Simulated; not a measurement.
# BaMnO6C2, r2SCAN: a self-consistent calculation at fixed positions

Program: an electronic-structure code (development build), plane waves with its own PAW datasets. The cell is a known structure type with other elements put in, at an estimated volume. It was generated, and needn't be a real material.

## Input

Lengths are in Å, energies in eV and positions fractional. Keys for the starting density, mixing and convergence are left out.

```yaml
crystal:
  lattice:
    - [2.52608766, 4.37530692, 0.0]
    - [-2.52608766, 4.37530692, 0.0]
    - [0.0, -2.91687128, 5.64064409]
  atoms:
    - { symbol: Ba, position: [0.5, 0.5, 0.5] }
    - { symbol: Mn, position: [0.0, 0.0, 0.0] }
    - { symbol: O, position: [0.11148, 0.1115, 0.77322] }
    - { symbol: O, position: [0.55024, 0.11148, 0.77322] }
    - { symbol: O, position: [0.1115, 0.55024, 0.77322] }
    - { symbol: O, position: [0.44976, 0.8885, 0.22678] }
    - { symbol: O, position: [0.8885, 0.88852, 0.22678] }
    - { symbol: O, position: [0.88852, 0.44976, 0.22678] }
    - { symbol: C, position: [0.26077, 0.26077, 0.78231] }
    - { symbol: C, position: [0.73923, 0.73923, 0.21769] }
kpoints:
  mp_grid: { grid: [4, 4, 3], shift: [0.0, 0.0, 0.0] }
magnetization:
  spin_polarized: false
scf:
  occupations: { method: fermi_dirac }
  lower_state_search: "off"
hamiltonian:
  pseudopotentials: { kind: paw }
  xc: r2scan
basis:
  ecutwfc: 500
```

## Result

- Free energy: -13785.0664 eV per cell, -1378.5066 eV per atom (its zero depends on the PAW datasets)
- Energy extrapolated to zero smearing: -13784.9611 eV per cell
- Valence electrons: 69
- k-points at the start of the run: 17
- Spin: not polarised

Electrons near each atom are the smooth valence density's integral over a sphere (radii in Å: Ba 1.40, Mn 1.40, O 0.95, C 1.06). The spheres may overlap, only waves up to 11 Å⁻¹ are summed, and the values aren't ionic charges.

| Atom | Electrons |
|---|---|
| Ba 1 | 7.29 |
| Mn 2 | 14.54 |
| O 3 | 6.00 |
| O 4 | 6.00 |
| O 5 | 6.00 |
| O 6 | 6.00 |
| O 7 | 6.00 |
| O 8 | 6.00 |
| C 9 | 6.02 |
| C 10 | 6.02 |

Long-wave Fourier components of the smooth valence density, as the integral over the cell of the density times exp(-iG·r), in electrons:

| h k l | d, Å | Re | Im |
|---|---|---|---|
| 0 0 1 | 5.641 | 12.4 | 0.00 |
| 0 1 0 | 4.236 | 12.4 | 0.00 |
| 1 0 0 | 4.236 | 12.4 | 0.00 |
| 1 1 -1 | 4.236 | 12.4 | 0.00 |
| 0 1 -1 | 3.886 | 2.78 | 0.00 |
| 1 0 -1 | 3.886 | 2.78 | 0.00 |
| 1 1 0 | 3.886 | 2.78 | 0.00 |
| 0 1 1 | 3.041 | 27.4 | 0.00 |
| 1 0 1 | 3.041 | 27.4 | 0.00 |
| 1 1 -2 | 3.041 | 27.4 | 0.00 |
| 0 0 2 | 2.820 | -15.3 | 0.00 |
| 0 1 -2 | 2.677 | -1.15 | 0.00 |
| 1 0 -2 | 2.677 | -1.15 | 0.00 |
| 1 1 1 | 2.677 | -1.15 | 0.00 |

This state isn't known to be the ground state. Spin polarisation was switched off, and a magnetic state may lie much lower.
